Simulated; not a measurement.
# O4Li2Cr2, PBE: a self-consistent calculation at fixed positions

Program: an electronic-structure code (development build), plane waves with its own PAW datasets. The cell matches entry 1532839 of the Crystallography Open Database, at 0.993 times its volume per atom.

## Input

Lengths are in Å, energies in eV and positions fractional. Keys for the starting density, mixing and convergence are left out.

```yaml
crystal:
  lattice:
    - [1.447106, 2.50646, 0.0]
    - [4.341316, -2.50646, 0.0]
    - [0.0, -1.67097, 4.799112]
  atoms:
    - { symbol: O, position: [0.3624, 0.8792, 0.7248], spin: 0.0 }
    - { symbol: O, position: [0.8624, 0.3792, 0.7248], spin: 0.0 }
    - { symbol: O, position: [0.1376, 0.6208, 0.2752], spin: 0.0 }
    - { symbol: O, position: [0.6376, 0.1208, 0.2752], spin: 0.0 }
    - { symbol: Li, position: [0.0, 0.0, 0.0], spin: 0.0 }
    - { symbol: Li, position: [0.5, 0.5, 0.0], spin: 0.0 }
    - { symbol: Cr, position: [0.25, 0.25, 0.5], spin: 3.0 }
    - { symbol: Cr, position: [0.75, 0.75, 0.5], spin: -3.0 }
kpoints:
  mp_grid: { grid: [6, 4, 4], shift: [0.5, 0.5, 0.5] }
magnetization:
  spin_polarized: true
  magnetic_field: -2.63
scf:
  occupations: { method: fermi_dirac }
hamiltonian:
  pseudopotentials: { kind: paw }
  xc: pbe
basis:
  ecutwfc: 420
```

## Result

- Free energy: -9441.2563 eV per cell, -1180.1570 eV per atom (its zero depends on the PAW datasets)
- Energy extrapolated to zero smearing: -9441.2562 eV per cell
- Valence electrons: 58
- k-points at the start of the run: 48
- Spin: collinear
- Total spin moment of the cell: about 0.0 μB

Electrons near each atom are the smooth valence density's integral over a sphere (radii in Å: O 0.95, Li 1.40, Cr 1.40). The spheres may overlap, only waves up to 11 Å⁻¹ are summed, and the values aren't ionic charges. The spin moments are the program's own, from other spheres that don't overlap.

| Atom | Electrons | Spin moment, μB |
|---|---|---|
| O 1 | 5.76 | -0.02 |
| O 2 | 5.76 | 0.02 |
| O 3 | 5.76 | -0.02 |
| O 4 | 5.76 | 0.02 |
| Li 5 | 3.32 | 0.00 |
| Li 6 | 3.32 | 0.00 |
| Cr 7 | 14.26 | 2.28 |
| Cr 8 | 14.26 | -2.28 |

Long-wave Fourier components of the smooth valence density, as its integral over the cell times exp(-iG·r), in electrons:

| h k l | d, Å | Re | Im |
|---|---|---|---|
| 0 0 1 | 4.799 | -21.9 | 0.00 |
| 1 1 0 | 2.469 | -12.0 | 0.00 |
| 1 -1 -1 | 2.469 | -12.0 | 0.00 |
| 0 2 0 | 2.469 | -12.1 | 0.00 |
| 0 0 2 | 2.400 | 4.84 | 0.00 |
| 1 1 -1 | 2.367 | 4.15 | 0.00 |
| 1 -1 0 | 2.367 | 4.15 | 0.00 |
| 0 2 1 | 2.367 | 4.18 | 0.00 |
| 0 2 -1 | 2.057 | 29.0 | 0.00 |
| 1 -1 -2 | 2.057 | 29.0 | 0.00 |
| 1 1 1 | 2.057 | 29.0 | 0.00 |
| 1 1 -2 | 1.891 | -6.69 | 0.00 |
| 1 -1 1 | 1.891 | -6.69 | 0.00 |
| 0 2 2 | 1.891 | -6.72 | 0.00 |

This state isn't known to be the ground state.
